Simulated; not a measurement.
# Mn2Zr2Bi3, r2SCAN: a self-consistent calculation at fixed positions

Program: an electronic-structure code (development build), plane waves with its own PAW datasets. The cell is a crystal's, with a point defect. It was generated, and needn't be a real material.

## Input

Lengths are in Å, energies in eV and positions fractional. Keys for the starting density, mixing and convergence are left out.

```yaml
crystal:
  lattice:
    - [0.005131, 4.354377, -0.00121]
    - [4.361657, 0.005131, 0.001271]
    - [2.180184, 2.18281, -11.020637]
  atoms:
    - { symbol: Mn, position: [0.755849, 0.261073, 0.497714] }
    - { symbol: Mn, position: [0.25114, 0.742266, 0.502266] }
    - { symbol: Zr, position: [0.116187, 0.117005, 0.772734] }
    - { symbol: Zr, position: [0.888846, 0.886648, 0.227849] }
    - { symbol: Bi, position: [0.326881, 0.326406, 0.349381] }
    - { symbol: Bi, position: [0.669732, 0.677839, 0.652696] }
    - { symbol: Bi, position: [0.996013, 0.512515, 0.001951] }
kpoints:
  mp_grid: { grid: [4, 4, 2], shift: [0.5, 0.5, 0.5] }
magnetization:
  spin_polarized: false
scf:
  occupations: { method: fermi_dirac }
  lower_state_search: "off"
hamiltonian:
  pseudopotentials: { kind: paw }
  xc: r2scan
basis:
  ecutwfc: 500
```

## Result

- Free energy: -53425.0725 eV per cell, -7632.1532 eV per atom (its zero depends on the PAW datasets)
- Energy extrapolated to zero smearing: -53424.8407 eV per cell
- Valence electrons: 99
- k-points at the start of the run: 16
- Spin: not polarised

Electrons near each atom are the smooth valence density's integral over a sphere (radii in Å: Mn 1.40, Zr 1.40, Bi 1.40). The spheres may overlap, only waves up to 11 Å⁻¹ are summed, and the values aren't ionic charges.

| Atom | Electrons |
|---|---|
| Mn 1 | 14.24 |
| Mn 2 | 14.24 |
| Zr 3 | 9.63 |
| Zr 4 | 9.63 |
| Bi 5 | 12.98 |
| Bi 6 | 12.97 |
| Bi 7 | 12.81 |

Long-wave Fourier components of the smooth valence density, as its integral over the cell times exp(-iG·r), in electrons:

| h k l | d, Å | Re | Im |
|---|---|---|---|
| 0 0 1 | 11.021 | -28.2 | -0.08 |
| 0 0 2 | 5.510 | 13.0 | -0.13 |
| 0 1 0 | 4.279 | -9.76 | 0.86 |
| 0 1 1 | 4.278 | -7.34 | 1.01 |
| 1 0 1 | 4.272 | 13.2 | -0.12 |
| 1 0 0 | 4.271 | 13.0 | -0.04 |
| 0 1 -1 | 3.752 | 3.27 | 0.58 |
| 0 1 2 | 3.750 | 1.10 | 0.62 |
| 1 0 2 | 3.747 | 20.7 | 0.12 |
| 1 0 -1 | 3.745 | 20.4 | 0.82 |
| 0 0 3 | 3.674 | -0.96 | -0.69 |
| 0 1 -2 | 3.101 | -32.0 | 0.54 |
| 0 1 3 | 3.100 | -29.5 | 1.46 |
| 1 0 3 | 3.099 | -13.5 | 0.22 |

This state isn't known to be the ground state.
